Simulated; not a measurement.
# Mg2Mn4O8, a composed functional: a self-consistent calculation at fixed positions

Program: an electronic-structure code (development build), plane waves with its own PAW datasets. The cell is a slab in vacuum. It was generated, and needn't be a real material.

## Input

Lengths are in Å, energies in eV and positions fractional. Keys for the starting density, mixing and convergence are left out.

```yaml
crystal:
  lattice:
    - [5.816168, 0.0, 0.0]
    - [0.305873, -5.831888, 0.0]
    - [0.0, 0.0, 20.88221778]
  atoms:
    - { symbol: Mg, position: [0.349653, 0.633381, 0.51490332], spin: 0.0 }
    - { symbol: Mg, position: [0.321691, 0.198508, 0.40704489], spin: 0.0 }
    - { symbol: Mn, position: [0.819153, 0.440412, 0.48147771], spin: 4.5 }
    - { symbol: Mn, position: [0.090543, 0.201936, 0.58255617], spin: -4.5 }
    - { symbol: Mn, position: [0.781066, 0.947192, 0.47877552], spin: -4.5 }
    - { symbol: Mn, position: [0.579572, 0.163905, 0.59295511], spin: 4.5 }
    - { symbol: O, position: [0.86402, 0.404398, 0.58107834], spin: 0.0 }
    - { symbol: O, position: [0.574143, 0.701101, 0.47457659], spin: 0.0 }
    - { symbol: O, position: [0.839696, 0.89497, 0.59244475], spin: 0.0 }
    - { symbol: O, position: [0.07936, 0.679727, 0.46497499], spin: 0.0 }
    - { symbol: O, position: [0.341581, 0.905411, 0.5884778], spin: 0.0 }
    - { symbol: O, position: [0.576991, 0.184773, 0.47110283], spin: 0.0 }
    - { symbol: O, position: [0.298731, 0.42977, 0.57623071], spin: 0.0 }
    - { symbol: O, position: [0.066947, 0.168123, 0.46518549], spin: 0.0 }
kpoints:
  mp_grid: { grid: [3, 3, 1], shift: [0.5, 0.0, 0.0] }
magnetization:
  spin_polarized: true
scf:
  occupations: { method: gaussian, width: 0.0113 }
hamiltonian:
  pseudopotentials: { kind: paw }
  xc: { exchange: rpw86, correlation: pbe }
efield:
  axis: 3
  dipole_correction: true
basis:
  ecutwfc: 420
```

## Result

- Free energy: -24142.2658 eV per cell, -1724.4476 eV per atom (its zero depends on the PAW datasets)
- Energy extrapolated to zero smearing: -24142.2657 eV per cell
- Valence electrons: 128
- k-points at the start of the run: 5
- Spin: collinear
- Total spin moment of the cell: about 0.0 μB

Electrons near each atom are the smooth valence density's integral over a sphere (radii in Å: Mg 1.40, Mn 1.40, O 0.95). The spheres may overlap, only waves up to 11 Å⁻¹ are summed, and the values aren't ionic charges. The spin moments are the program's own, from other spheres that don't overlap.

| Atom | Electrons | Spin moment, μB |
|---|---|---|
| Mg 1 | 11.08 | 0.00 |
| Mg 2 | 9.12 | -0.02 |
| Mn 3 | 14.32 | 3.20 |
| Mn 4 | 15.00 | -2.62 |
| Mn 5 | 14.73 | -2.86 |
| Mn 6 | 14.00 | 3.37 |
| O 7 | 5.66 | 0.04 |
| O 8 | 5.78 | -0.03 |
| O 9 | 5.39 | -0.18 |
| O 10 | 5.55 | -0.04 |
| O 11 | 5.47 | -0.05 |
| O 12 | 5.71 | -0.02 |
| O 13 | 5.68 | -0.03 |
| O 14 | 5.59 | 0.01 |

Long-wave Fourier components of the smooth valence density, as its integral over the cell times exp(-iG·r), in electrons:

| h k l | d, Å | Re | Im |
|---|---|---|---|
| 0 0 1 | 20.882 | -117 | 14.9 |
| 0 0 2 | 10.441 | 87.3 | -23.2 |
| 0 0 3 | 6.961 | -49.0 | 20.9 |
| 0 1 0 | 5.832 | 8.01 | -24.2 |
| 1 0 0 | 5.808 | 0.92 | 8.21 |
| 0 1 1 | 5.617 | 0.60 | 23.1 |
| 0 1 -1 | 5.617 | -11.8 | 16.2 |
| 1 0 1 | 5.596 | -1.80 | -8.93 |
| 1 0 -1 | 5.596 | -1.17 | -9.38 |
| 0 0 4 | 5.221 | 13.7 | -8.11 |
| 0 1 2 | 5.091 | -11.2 | -12.9 |
| 0 1 -2 | 5.091 | 9.96 | -2.71 |
| 1 0 2 | 5.076 | 1.87 | 11.5 |
| 1 0 -2 | 5.076 | 3.76 | 11.8 |

This state isn't known to be the ground state.
